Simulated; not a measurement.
# F6Rb2KCr, PBE: a self-consistent calculation at fixed positions

Program: an electronic-structure code (development build), plane waves with its own PAW datasets. The cell is strained, with displaced atoms. It was generated, and needn't be a real material.

## Input

Lengths are in Å, energies in eV and positions fractional. Keys for the starting density, mixing and convergence are left out.

```yaml
crystal:
  lattice:
    - [-0.047276, 4.471998, 4.437145]
    - [4.410063, -0.027168, 4.417037]
    - [4.465469, 4.507297, -0.082575]
  atoms:
    - { symbol: F, position: [0.809949, 0.235544, 0.193067] }
    - { symbol: F, position: [0.219654, 0.785293, 0.221595] }
    - { symbol: F, position: [0.199901, 0.794889, 0.787903] }
    - { symbol: F, position: [0.805168, 0.212385, 0.751546] }
    - { symbol: F, position: [0.208086, 0.194009, 0.768708] }
    - { symbol: F, position: [0.764287, 0.777727, 0.213702] }
    - { symbol: Rb, position: [0.264023, 0.238171, 0.259977] }
    - { symbol: Rb, position: [0.751832, 0.723602, 0.741079] }
    - { symbol: K, position: [0.504951, 0.495052, 0.491841] }
    - { symbol: Cr, position: [0.000659, 0.99152, 0.011158] }
kpoints:
  mp_grid: { grid: [4, 4, 4], shift: [0.0, 0.5, 0.5] }
magnetization:
  spin_polarized: false
scf:
  occupations: { method: fermi_dirac }
  lower_state_search: "off"
hamiltonian:
  pseudopotentials: { kind: paw }
  xc: pbe
basis:
  ecutwfc: 420
```

## Result

- Free energy: -16309.6236 eV per cell, -1630.9624 eV per atom (its zero depends on the PAW datasets)
- Energy extrapolated to zero smearing: -16309.4180 eV per cell
- Valence electrons: 83
- k-points at the start of the run: 32
- Spin: not polarised

Electrons near each atom are the smooth valence density's integral over a sphere (radii in Å: F 0.96, Rb 1.40, K 1.40, Cr 1.40). The spheres may overlap, only waves up to 11 Å⁻¹ are summed, and the values aren't ionic charges.

| Atom | Electrons |
|---|---|
| F 1 | 6.71 |
| F 2 | 6.70 |
| F 3 | 6.72 |
| F 4 | 6.69 |
| F 5 | 6.73 |
| F 6 | 6.69 |
| Rb 7 | 7.44 |
| Rb 8 | 7.44 |
| K 9 | 7.92 |
| Cr 10 | 14.20 |

Long-wave Fourier components of the smooth valence density, as its integral over the cell times exp(-iG·r), in electrons:

| h k l | d, Å | Re | Im |
|---|---|---|---|
| 0 0 1 | 5.237 | 11.2 | -0.70 |
| 1 0 0 | 5.183 | 14.4 | 0.04 |
| 0 1 0 | 5.151 | 12.8 | 0.41 |
| 1 1 1 | 5.109 | 13.4 | 0.28 |
| 1 0 1 | 4.503 | 19.2 | 2.06 |
| 1 1 0 | 4.467 | 19.7 | -4.83 |
| 0 1 1 | 4.460 | 19.8 | 2.36 |
| 0 1 -1 | 3.194 | 13.8 | 0.93 |
| 1 0 -1 | 3.193 | 15.2 | -1.55 |
| 1 1 2 | 3.171 | 13.1 | 2.41 |
| 1 -1 0 | 3.166 | 15.2 | -2.18 |
| 2 1 1 | 3.150 | 14.4 | -3.60 |
| 1 2 1 | 3.121 | 14.6 | 1.25 |
| 1 0 2 | 2.728 | 4.83 | -1.51 |

This state isn't known to be the ground state.
